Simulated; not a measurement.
# Li2F2, r2SCAN: a self-consistent calculation at fixed positions

Program: an electronic-structure code (development build), plane waves with its own PAW datasets. The cell is strained, with displaced atoms. It was generated, and needn't be a real material.

## Input

Lengths are in Å, energies in eV and positions fractional. Keys for the starting density, mixing and convergence are left out.

```yaml
crystal:
  lattice:
    - [-1.953895, 0.005114, 1.963778]
    - [1.96246, 0.010779, 1.972343]
    - [0.005665, 4.015007, 0.015894]
  atoms:
    - { symbol: Li, position: [0.949663, 0.023301, 0.016983] }
    - { symbol: Li, position: [0.472871, 0.480781, 0.473203] }
    - { symbol: F, position: [0.063919, 0.916157, 0.472982] }
    - { symbol: F, position: [0.445629, 0.478381, 0.038092] }
kpoints:
  mp_grid: { grid: [6, 6, 5], shift: [0.5, 0.0, 0.0] }
magnetization:
  spin_polarized: false
scf:
  occupations: { method: fermi_dirac, width: 0.0767 }
  lower_state_search: "off"
hamiltonian:
  pseudopotentials: { kind: paw }
  xc: r2scan
basis:
  ecutwfc: 500
```

## Result

- Free energy: -2036.1197 eV per cell, -509.0299 eV per atom (its zero depends on the PAW datasets)
- Energy extrapolated to zero smearing: -2036.1197 eV per cell
- Valence electrons: 20
- k-points at the start of the run: 90
- Spin: not polarised

Electrons near each atom are the smooth valence density's integral over a sphere (radii in Å: Li 1.40, F 0.96). The spheres may overlap, only waves up to 11 Å⁻¹ are summed, and the values aren't ionic charges.

| Atom | Electrons |
|---|---|
| Li 1 | 4.01 |
| Li 2 | 4.93 |
| F 3 | 6.82 |
| F 4 | 6.82 |

Long-wave Fourier components of the smooth valence density, as its integral over the cell times exp(-iG·r), in electrons:

| h k l | d, Å | Re | Im |
|---|---|---|---|
| 0 0 1 | 4.015 | -0.08 | -3.15 |
| 0 1 0 | 2.782 | -0.69 | 1.49 |
| 1 0 0 | 2.770 | -0.18 | -3.64 |
| 0 1 1 | 2.295 | -5.02 | -2.46 |
| 1 0 1 | 2.284 | -5.94 | 1.49 |
| 0 1 -1 | 2.279 | -5.33 | -3.46 |
| 1 0 -1 | 2.276 | -4.61 | 0.65 |
| 0 0 2 | 2.007 | 10.3 | -0.34 |
| 1 1 0 | 1.968 | 10.4 | 3.00 |
| 1 -1 0 | 1.958 | 9.03 | -1.62 |
| 1 1 1 | 1.773 | 0.19 | -0.74 |
| 1 -1 -1 | 1.762 | 1.34 | 5.47 |
| 1 1 -1 | 1.762 | -0.90 | 2.64 |
| 1 -1 1 | 1.758 | 0.89 | 2.41 |

This state isn't known to be the ground state.
